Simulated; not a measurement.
# Ba2BiSbO6, BLYP: a self-consistent calculation at fixed positions

Program: an electronic-structure code (development build), plane waves with its own PAW datasets. The cell is strained, with displaced atoms. It was generated, and needn't be a real material.

## Input

Lengths are in Å, energies in eV and positions fractional. Keys for the starting density, mixing and convergence are left out.

```yaml
crystal:
  lattice:
    - [0.095309, 5.829405, -0.09662]
    - [2.935242, -2.935205, 4.312779]
    - [3.370793, 3.031292, -4.531647]
  atoms:
    - { symbol: Ba, position: [0.259759, 0.757075, 0.249112] }
    - { symbol: Ba, position: [0.766399, 0.225659, 0.728637] }
    - { symbol: Bi, position: [0.033023, 0.017362, 0.968387] }
    - { symbol: Sb, position: [0.511846, 0.528691, 0.512944] }
    - { symbol: O, position: [0.286729, 0.337267, 0.803139] }
    - { symbol: O, position: [0.729266, 0.667887, 0.216226] }
    - { symbol: O, position: [0.228595, 0.248428, 0.304361] }
    - { symbol: O, position: [0.3339, 0.769849, 0.686242] }
    - { symbol: O, position: [0.791725, 0.773126, 0.704624] }
    - { symbol: O, position: [0.688424, 0.2422, 0.273345] }
kpoints:
  mp_grid: { grid: [4, 4, 4], shift: [0.0, 0.5, 0.0] }
magnetization:
  spin_polarized: false
scf:
  occupations: { method: fermi_dirac }
  lower_state_search: "off"
hamiltonian:
  pseudopotentials: { kind: paw }
  xc: blyp
basis:
  ecutwfc: 420
```

## Result

- Free energy: -34282.9384 eV per cell, -3428.2938 eV per atom (its zero depends on the PAW datasets)
- Energy extrapolated to zero smearing: -34282.9384 eV per cell
- Valence electrons: 86
- k-points at the start of the run: 32
- Spin: not polarised

Electrons near each atom are the smooth valence density's integral over a sphere (radii in Å: Ba 1.40, Bi 1.40, Sb 1.40, O 0.95). The spheres may overlap, only waves up to 11 Å⁻¹ are summed, and the values aren't ionic charges.

| Atom | Electrons |
|---|---|
| Ba 1 | 7.37 |
| Ba 2 | 7.39 |
| Bi 3 | 12.74 |
| Sb 4 | 13.96 |
| O 5 | 5.69 |
| O 6 | 5.67 |
| O 7 | 5.64 |
| O 8 | 5.86 |
| O 9 | 5.72 |
| O 10 | 5.67 |

Long-wave Fourier components of the smooth valence density, as the integral over the cell of the density times exp(-iG·r), in electrons:

| h k l | d, Å | Re | Im |
|---|---|---|---|
| 0 0 1 | 5.289 | -4.86 | 2.51 |
| 0 1 0 | 4.936 | -2.85 | 0.88 |
| 1 -1 1 | 4.915 | -5.20 | 0.83 |
| 1 0 0 | 4.778 | -5.00 | -1.07 |
| 0 1 -1 | 4.364 | 19.0 | -6.56 |
| 1 0 1 | 4.339 | 19.5 | -1.13 |
| 1 -1 0 | 4.212 | 20.8 | 1.63 |
| 1 -1 2 | 3.196 | 16.3 | 5.86 |
| 0 1 1 | 3.145 | 12.3 | -1.12 |
| 1 0 -1 | 3.072 | 15.4 | -3.18 |
| 1 -2 1 | 2.991 | 15.1 | 2.30 |
| 1 1 0 | 2.970 | 14.7 | -4.00 |
| 2 -1 1 | 2.913 | 14.8 | -2.89 |
| 1 0 2 | 2.733 | 8.09 | 1.73 |

This state isn't known to be the ground state.
